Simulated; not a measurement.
# F12Sb2Cu, r2SCAN: a self-consistent calculation at fixed positions

Program: an electronic-structure code (development build), plane waves with its own PAW datasets. The cell is a known structure type with other elements put in, then strained and with its atoms displaced. It was generated, and needn't be a real material.

## Input

Lengths are in Å, energies in eV and positions fractional. Keys for the starting density, mixing and convergence are left out.

```yaml
crystal:
  lattice:
    - [5.254328, -0.109143, -0.028401]
    - [2.495153, 4.809732, -0.036449]
    - [0.027352, 2.62145, 8.740603]
  atoms:
    - { symbol: F, position: [0.971312, 0.205646, 0.56586] }
    - { symbol: F, position: [0.04985, 0.725494, 0.419414] }
    - { symbol: F, position: [0.917319, 0.272374, 0.854873] }
    - { symbol: F, position: [0.031761, 0.715252, 0.148482] }
    - { symbol: Sb, position: [0.233356, 0.015838, 0.741192] }
    - { symbol: Sb, position: [0.772284, 0.983419, 0.212792] }
    - { symbol: F, position: [0.545901, 0.765309, 0.916776] }
    - { symbol: F, position: [0.476043, 0.24071, 0.070677] }
    - { symbol: Cu, position: [0.514174, 0.496916, 0.526209] }
    - { symbol: F, position: [0.41713, 0.781619, 0.633407] }
    - { symbol: F, position: [0.611734, 0.170189, 0.384727] }
    - { symbol: F, position: [0.042733, 0.790482, 0.788124] }
    - { symbol: F, position: [0.983932, 0.235247, 0.194293] }
    - { symbol: F, position: [0.40163, 0.181659, 0.689065] }
    - { symbol: F, position: [0.556388, 0.778402, 0.320883] }
kpoints:
  mp_grid: { grid: [4, 4, 2], shift: [0.0, 0.5, 0.5] }
magnetization:
  spin_polarized: false
scf:
  occupations: { method: fermi_dirac, width: 0.0637 }
  lower_state_search: "off"
hamiltonian:
  pseudopotentials: { kind: paw }
  xc: r2scan
basis:
  ecutwfc: 500
```

## Result

- Free energy: -29338.3677 eV per cell, -1955.8912 eV per atom (its zero depends on the PAW datasets)
- Energy extrapolated to zero smearing: -29338.3019 eV per cell
- Valence electrons: 133
- k-points at the start of the run: 16
- Spin: not polarised

Electrons near each atom are the smooth valence density's integral over a sphere (radii in Å: F 0.96, Sb 1.40, Cu 1.40). The spheres may overlap, only waves up to 11 Å⁻¹ are summed, and the values aren't ionic charges.

| Atom | Electrons |
|---|---|
| F 1 | 6.82 |
| F 2 | 6.68 |
| F 3 | 6.65 |
| F 4 | 6.82 |
| Sb 5 | 15.98 |
| Sb 6 | 14.06 |
| F 7 | 6.70 |
| F 8 | 6.77 |
| Cu 9 | 18.00 |
| F 10 | 6.92 |
| F 11 | 6.69 |
| F 12 | 6.76 |
| F 13 | 6.64 |
| F 14 | 7.16 |
| F 15 | 6.71 |

Long-wave Fourier components of the smooth valence density, as the integral over the cell of the density times exp(-iG·r), in electrons:

| h k l | d, Å | Re | Im |
|---|---|---|---|
| 0 0 1 | 8.753 | -18.4 | 4.03 |
| 0 1 1 | 4.703 | 15.3 | -0.21 |
| 1 0 0 | 4.670 | -10.8 | 1.81 |
| 0 1 0 | 4.662 | 15.5 | 0.83 |
| 1 1 0 | 4.484 | 18.1 | -2.81 |
| 0 0 2 | 4.377 | -12.5 | -10.2 |
| 1 0 -1 | 4.376 | -10.5 | 8.03 |
| 1 1 1 | 4.240 | 12.5 | 8.80 |
| 1 0 1 | 3.905 | 42.0 | -1.15 |
| 1 1 -1 | 3.781 | -47.7 | -0.63 |
| 0 1 2 | 3.766 | -47.2 | -4.34 |
| 0 1 -1 | 3.704 | 9.76 | -1.55 |
| 1 0 -2 | 3.436 | -12.0 | 2.56 |
| 1 1 2 | 3.379 | 18.3 | -1.55 |

This state isn't known to be the ground state.
